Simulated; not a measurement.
# NbO3K, PBE: a self-consistent calculation at fixed positions

Program: an electronic-structure code (development build), plane waves with its own PAW datasets. The cell is disordered. It was generated, and needn't be a real material.

## Input

Lengths are in Å, energies in eV and positions fractional. Keys for the starting density, mixing and convergence are left out.

```yaml
crystal:
  lattice:
    - [3.395437, -0.43038, -0.453175]
    - [0.49837, 4.237568, 0.283547]
    - [0.899051, 0.056154, 4.839271]
  atoms:
    - { symbol: Nb, position: [0.026324, 0.689173, 0.059549] }
    - { symbol: O, position: [0.746695, 0.650919, 0.48722] }
    - { symbol: K, position: [0.405668, 0.153501, 0.415845] }
    - { symbol: O, position: [0.173035, 0.625559, 0.621339] }
    - { symbol: O, position: [0.634328, 0.076639, 0.897298] }
kpoints:
  mp_grid: { grid: [5, 4, 4], shift: [0.5, 0.0, 0.0] }
magnetization:
  spin_polarized: false
scf:
  occupations: { method: fermi_dirac }
  lower_state_search: "off"
hamiltonian:
  pseudopotentials: { kind: paw }
  xc: pbe
basis:
  ecutwfc: 420
```

## Result

- Free energy: -7786.6124 eV per cell, -1557.3225 eV per atom (its zero depends on the PAW datasets)
- Energy extrapolated to zero smearing: -7786.5554 eV per cell
- Valence electrons: 40
- k-points at the start of the run: 42
- Spin: not polarised

Electrons near each atom are the smooth valence density's integral over a sphere (radii in Å: Nb 1.40, O 0.95, K 1.40). The spheres may overlap, only waves up to 11 Å⁻¹ are summed, and the values aren't ionic charges.

| Atom | Electrons |
|---|---|
| Nb 1 | 10.94 |
| O 2 | 5.50 |
| K 3 | 8.06 |
| O 4 | 5.51 |
| O 5 | 5.43 |

Long-wave Fourier components of the smooth valence density, as the integral over the cell of the density times exp(-iG·r), in electrons:

| h k l | d, Å | Re | Im |
|---|---|---|---|
| 0 0 1 | 4.892 | -1.83 | -0.41 |
| 0 1 0 | 4.255 | -1.57 | 8.39 |
| 1 0 0 | 3.447 | 1.49 | -0.20 |
| 0 1 1 | 3.380 | 2.81 | 2.46 |
| 0 1 -1 | 3.064 | 3.48 | 2.20 |
| 1 0 1 | 2.889 | 5.10 | 1.96 |
| 1 0 -1 | 2.753 | 5.98 | 2.90 |
| 1 -1 0 | 2.709 | -7.46 | -9.24 |
| 1 1 0 | 2.649 | -8.34 | 12.6 |
| 0 0 2 | 2.446 | 10.7 | 0.45 |
| 1 1 1 | 2.435 | 1.39 | 8.87 |
| 1 -1 -1 | 2.393 | -0.29 | 5.41 |
| 1 -1 1 | 2.347 | -10.7 | -2.06 |
| 1 1 -1 | 2.237 | 5.34 | 2.82 |

This state isn't known to be the ground state.
